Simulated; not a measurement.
# Zn2Sb2Sr, a composed functional: a self-consistent calculation at fixed positions

Program: an electronic-structure code (development build), plane waves with its own PAW datasets. The cell is a known structure type with other elements put in, at an estimated volume. It was generated, and needn't be a real material.

## Input

Lengths are in Å, energies in eV and positions fractional. Keys for the starting density, mixing and convergence are left out.

```yaml
crystal:
  lattice:
    - [4.687645, 0.0, 0.0]
    - [-2.343822, 4.05962, 0.0]
    - [0.0, 0.0, 7.809416]
  atoms:
    - { symbol: Zn, position: [0.3333, 0.6667, 0.6286] }
    - { symbol: Zn, position: [0.6667, 0.3333, 0.3714] }
    - { symbol: Sb, position: [0.3333, 0.6667, 0.2571] }
    - { symbol: Sb, position: [0.6667, 0.3333, 0.7429] }
    - { symbol: Sr, position: [0.0, 0.0, 0.0] }
kpoints:
  mp_grid: { grid: [5, 5, 3], shift: [0.0, 0.0, 0.0] }
magnetization:
  spin_polarized: false
scf:
  occupations: { method: fermi_dirac, width: 0.0774 }
  lower_state_search: "off"
hamiltonian:
  pseudopotentials: { kind: paw }
  xc: { exchange: rpw86, correlation: pbe }
basis:
  ecutwfc: 420
```

## Result

- Free energy: -23350.7839 eV per cell, -4670.1568 eV per atom (its zero depends on the PAW datasets)
- Energy extrapolated to zero smearing: -23350.7816 eV per cell
- Valence electrons: 64
- k-points at the start of the run: 24
- Spin: not polarised

Electrons near each atom are the smooth valence density's integral over a sphere (radii in Å: Zn 1.40, Sb 1.40, Sr 1.40). The spheres may overlap, only waves up to 11 Å⁻¹ are summed, and the values aren't ionic charges.

| Atom | Electrons |
|---|---|
| Zn 1 | 11.02 |
| Zn 2 | 11.02 |
| Sb 3 | 13.16 |
| Sb 4 | 13.16 |
| Sr 5 | 8.01 |

Long-wave Fourier components of the smooth valence density, as its integral over the cell times exp(-iG·r), in electrons:

| h k l | d, Å | Re | Im |
|---|---|---|---|
| 0 0 1 | 7.809 | -8.19 | 0.00 |
| 0 1 0 | 4.060 | -14.5 | 0.00 |
| 1 0 0 | 4.060 | -14.5 | 0.00 |
| 1 -1 0 | 4.060 | -14.6 | 0.00 |
| 0 0 2 | 3.905 | -16.3 | 0.00 |
| 0 1 1 | 3.602 | 18.5 | 0.00 |
| 0 1 -1 | 3.602 | 6.16 | 0.00 |
| 1 0 1 | 3.602 | 6.16 | 0.00 |
| 1 0 -1 | 3.602 | 18.5 | 0.00 |
| 1 -1 1 | 3.602 | 18.5 | 0.00 |
| 1 -1 -1 | 3.602 | 6.17 | 0.00 |
| 0 1 2 | 2.814 | 25.8 | 0.00 |
| 0 1 -2 | 2.814 | 0.25 | 0.00 |
| 1 0 2 | 2.814 | 0.25 | 0.00 |

This state isn't known to be the ground state.
